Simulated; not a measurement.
# ReYBa2O6, PBE +U: a self-consistent calculation at fixed positions

Program: an electronic-structure code (development build), plane waves with its own PAW datasets. The cell is a known structure type with other elements put in, at an estimated volume. It was generated, and needn't be a real material.

## Input

Lengths are in Å, energies in eV and positions fractional. Keys for the starting density, mixing and convergence are left out.

```yaml
crystal:
  lattice:
    - [0.0, 4.22794223, 4.22794223]
    - [4.22794223, 0.0, 4.22794223]
    - [4.22794223, 4.22794223, 0.0]
  symmetry: { detect: false, time_reversal: true }
  atoms:
    - { symbol: Re, position: [0.0, 0.0, 0.0], spin: 2.0 }
    - { symbol: "Y", position: [0.5, 0.5, 0.5] }
    - { symbol: Ba, position: [0.25, 0.25, 0.25] }
    - { symbol: Ba, position: [0.75, 0.75, 0.75] }
    - { symbol: O, position: [0.763721674, 0.236278326, 0.236278326] }
    - { symbol: O, position: [0.236278326, 0.763721674, 0.763721674] }
    - { symbol: O, position: [0.236278326, 0.763721674, 0.236278326] }
    - { symbol: O, position: [0.763721674, 0.236278326, 0.763721674] }
    - { symbol: O, position: [0.236278326, 0.236278326, 0.763721674] }
    - { symbol: O, position: [0.763721674, 0.763721674, 0.236278326] }
kpoints:
  mp_grid: { grid: [4, 4, 4], shift: [0.0, 0.0, 0.0] }
magnetization:
  spin_polarized: true
scf:
  occupations: { method: gaussian, width: 0.0185 }
hamiltonian:
  pseudopotentials: { kind: paw }
  xc: pbe
  hubbard:
    projectors: all-electron-ortho-atomic
    sites: [{ species: Re, l: d, u_eff: 1.69 }]
basis:
  ecutwfc: 420
```

## Result

- Free energy: -30030.3400 eV per cell, -3003.0340 eV per atom (its zero depends on the PAW datasets)
- Energy extrapolated to zero smearing: -30030.3394 eV per cell
- Valence electrons: 82
- k-points at the start of the run: 36
- Spin: collinear
- Total spin moment of the cell: about 2.0 μB

Electrons near each atom are the smooth valence density's integral over a sphere (radii in Å: Re 1.40, Y 1.40, Ba 1.40, O 0.95). The spheres may overlap, only waves up to 11 Å⁻¹ are summed, and the values aren't ionic charges. The spin moments are the program's own, from other spheres that don't overlap.

| Atom | Electrons | Spin moment, μB |
|---|---|---|
| Re 1 | 14.10 | 0.97 |
| Y 2 | 9.19 | 0.02 |
| Ba 3 | 7.36 | 0.01 |
| Ba 4 | 7.36 | 0.01 |
| O 5 | 5.70 | 0.02 |
| O 6 | 5.70 | 0.02 |
| O 7 | 5.70 | 0.02 |
| O 8 | 5.70 | 0.02 |
| O 9 | 5.70 | 0.02 |
| O 10 | 5.70 | 0.02 |

Eigenvalues of the Hubbard occupation matrices (spin up; spin down):

- Re 1 5d: 0.42 0.42 0.80 0.81 0.81; 0.29 0.29 0.29 0.39 0.39

Long-wave Fourier components of the smooth valence density, as its integral over the cell times exp(-iG·r), in electrons:

| h k l | d, Å | Re | Im |
|---|---|---|---|
| 0 0 1 | 4.882 | 6.36 | 0.00 |
| 0 1 0 | 4.882 | 6.36 | 0.00 |
| 1 0 0 | 4.882 | 6.36 | 0.00 |
| 1 1 1 | 4.882 | 6.36 | 0.00 |
| 0 1 1 | 4.228 | 17.4 | 0.00 |
| 1 0 1 | 4.228 | 17.4 | 0.00 |
| 1 1 0 | 4.228 | 17.4 | 0.00 |
| 0 1 -1 | 2.990 | 11.3 | 0.00 |
| 1 0 -1 | 2.990 | 11.3 | 0.00 |
| 1 1 2 | 2.990 | 11.3 | 0.00 |
| 1 2 1 | 2.990 | 11.3 | 0.00 |
| 1 -1 0 | 2.990 | 11.3 | 0.00 |
| 2 1 1 | 2.990 | 11.3 | 0.00 |
| 0 1 2 | 2.550 | 1.66 | 0.00 |

This state isn't known to be the ground state.
